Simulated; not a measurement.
# MoNLi, r2SCAN with spin-orbit coupling: a self-consistent calculation at fixed positions

Program: an electronic-structure code (development build), plane waves with its own PAW datasets. The cell is a known structure type with other elements put in, at an estimated volume. It was generated, and needn't be a real material.

## Input

Lengths are in Å, energies in eV and positions fractional. Keys for the starting density, mixing and convergence are left out.

```yaml
crystal:
  lattice:
    - [1.953647, 3.383812, 0.0]
    - [-1.953647, 3.383812, 0.0]
    - [0.0, 0.0, 3.680633]
  atoms:
    - { symbol: Mo, position: [0.6667, 0.6666, 0.0] }
    - { symbol: "N", position: [0.6667, 0.6666, 0.5] }
    - { symbol: Li, position: [0.0, 0.0, 0.5] }
kpoints:
  mp_grid: { grid: [5, 5, 5], shift: [0.0, 0.0, 0.0] }
magnetization:
  noncollinear: true
  spin_orbit: true
scf:
  occupations: { method: fermi_dirac, width: 0.0163 }
hamiltonian:
  pseudopotentials: { kind: paw_fr }
  xc: r2scan
basis:
  ecutwfc: 500
```

## Result

- Free energy: -5550.3731 eV per cell, -1850.1244 eV per atom (its zero depends on the PAW datasets)
- Energy extrapolated to zero smearing: -5550.3705 eV per cell
- Valence electrons: 22
- k-points at the start of the run: 27
- Spin: spinor wavefunctions, with every site's spin moment under 0.01 μB

Electrons near each atom are the smooth valence density's integral over a sphere (radii in Å: Mo 1.40, N 1.02, Li 1.40). The spheres may overlap, only waves up to 11 Å⁻¹ are summed, and the values aren't ionic charges.

| Atom | Electrons |
|---|---|
| Mo 1 | 13.04 |
| N 2 | 5.17 |
| Li 3 | 2.91 |

Long-wave Fourier components of the smooth valence density, as its integral over the cell times exp(-iG·r), in electrons:

| h k l | d, Å | Re | Im |
|---|---|---|---|
| 0 0 1 | 3.681 | 3.15 | 0.00 |
| 0 1 0 | 3.384 | -4.14 | 10.6 |
| 1 0 0 | 3.384 | -4.13 | 10.6 |
| 1 1 0 | 3.384 | -4.13 | -10.6 |
| 0 1 1 | 2.491 | -3.27 | 2.82 |
| 0 1 -1 | 2.491 | -3.27 | 2.82 |
| 1 0 1 | 2.491 | -3.27 | 2.82 |
| 1 0 -1 | 2.491 | -3.27 | 2.82 |
| 1 1 1 | 2.491 | -3.27 | -2.82 |
| 1 1 -1 | 2.491 | -3.27 | -2.82 |
| 1 2 0 | 1.954 | 7.78 | 0.00 |
| 1 -1 0 | 1.954 | 7.78 | 0.00 |
| 2 1 0 | 1.954 | 7.78 | 0.00 |
| 0 0 2 | 1.840 | 6.90 | 0.00 |

A later search on this cell and these settings reached a state 78 meV per atom lower, so the state above isn't the ground state.
